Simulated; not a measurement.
# SrSnHSi, PBE: a self-consistent calculation at fixed positions

Program: an electronic-structure code (development build), plane waves with its own PAW datasets. The cell is a known structure type with other elements put in, then strained and with its atoms displaced. It was generated, and needn't be a real material.

## Input

Lengths are in Å, energies in eV and positions fractional. Keys for the starting density, mixing and convergence are left out.

```yaml
crystal:
  lattice:
    - [4.264977, 0.126605, -0.040184]
    - [-2.022846, 3.866458, 0.024313]
    - [-0.046533, 0.005644, 4.883549]
  atoms:
    - { symbol: Sr, position: [0.994236, 0.019746, 0.994267] }
    - { symbol: Sn, position: [0.328373, 0.661418, 0.433176] }
    - { symbol: H, position: [0.656831, 0.33683, 0.929222] }
    - { symbol: Si, position: [0.678107, 0.331871, 0.594616] }
kpoints:
  mp_grid: { grid: [5, 5, 4], shift: [0.0, 0.0, 0.0] }
magnetization:
  spin_polarized: false
scf:
  occupations: { method: fermi_dirac }
  lower_state_search: "off"
hamiltonian:
  pseudopotentials: { kind: paw }
  xc: pbe
basis:
  ecutwfc: 420
```

## Result

- Free energy: -10220.8107 eV per cell, -2555.2027 eV per atom (its zero depends on the PAW datasets)
- Energy extrapolated to zero smearing: -10220.7904 eV per cell
- Valence electrons: 29
- k-points at the start of the run: 51
- Spin: not polarised

Electrons near each atom are the smooth valence density's integral over a sphere (radii in Å: Sr 1.40, Sn 1.40, H 0.66, Si 1.40). The spheres may overlap, only waves up to 11 Å⁻¹ are summed, and the values aren't ionic charges.

| Atom | Electrons |
|---|---|
| Sr 1 | 8.09 |
| Sn 2 | 12.40 |
| H 3 | 0.68 |
| Si 4 | 3.42 |

Long-wave Fourier components of the smooth valence density, as its integral over the cell times exp(-iG·r), in electrons:

| h k l | d, Å | Re | Im |
|---|---|---|---|
| 0 0 1 | 4.883 | -4.41 | -2.52 |
| 0 1 0 | 3.925 | -0.62 | 5.38 |
| 1 0 0 | 3.837 | 0.02 | -6.14 |
| 1 -1 0 | 3.656 | -0.48 | 7.09 |
| 0 1 1 | 3.064 | 12.5 | -5.20 |
| 0 1 -1 | 3.054 | 5.06 | -8.23 |
| 1 0 -1 | 3.040 | 12.1 | 5.12 |
| 1 0 1 | 2.994 | 4.38 | 7.77 |
| 1 -1 -1 | 2.952 | 4.75 | -6.87 |
| 1 -1 1 | 2.902 | 11.6 | -4.07 |
| 0 0 2 | 2.441 | 8.40 | 5.14 |
| 1 1 0 | 2.289 | 10.2 | 0.13 |
| 1 -2 0 | 2.174 | 9.15 | 0.62 |
| 2 -1 0 | 2.130 | 8.85 | 0.74 |

This state isn't known to be the ground state.
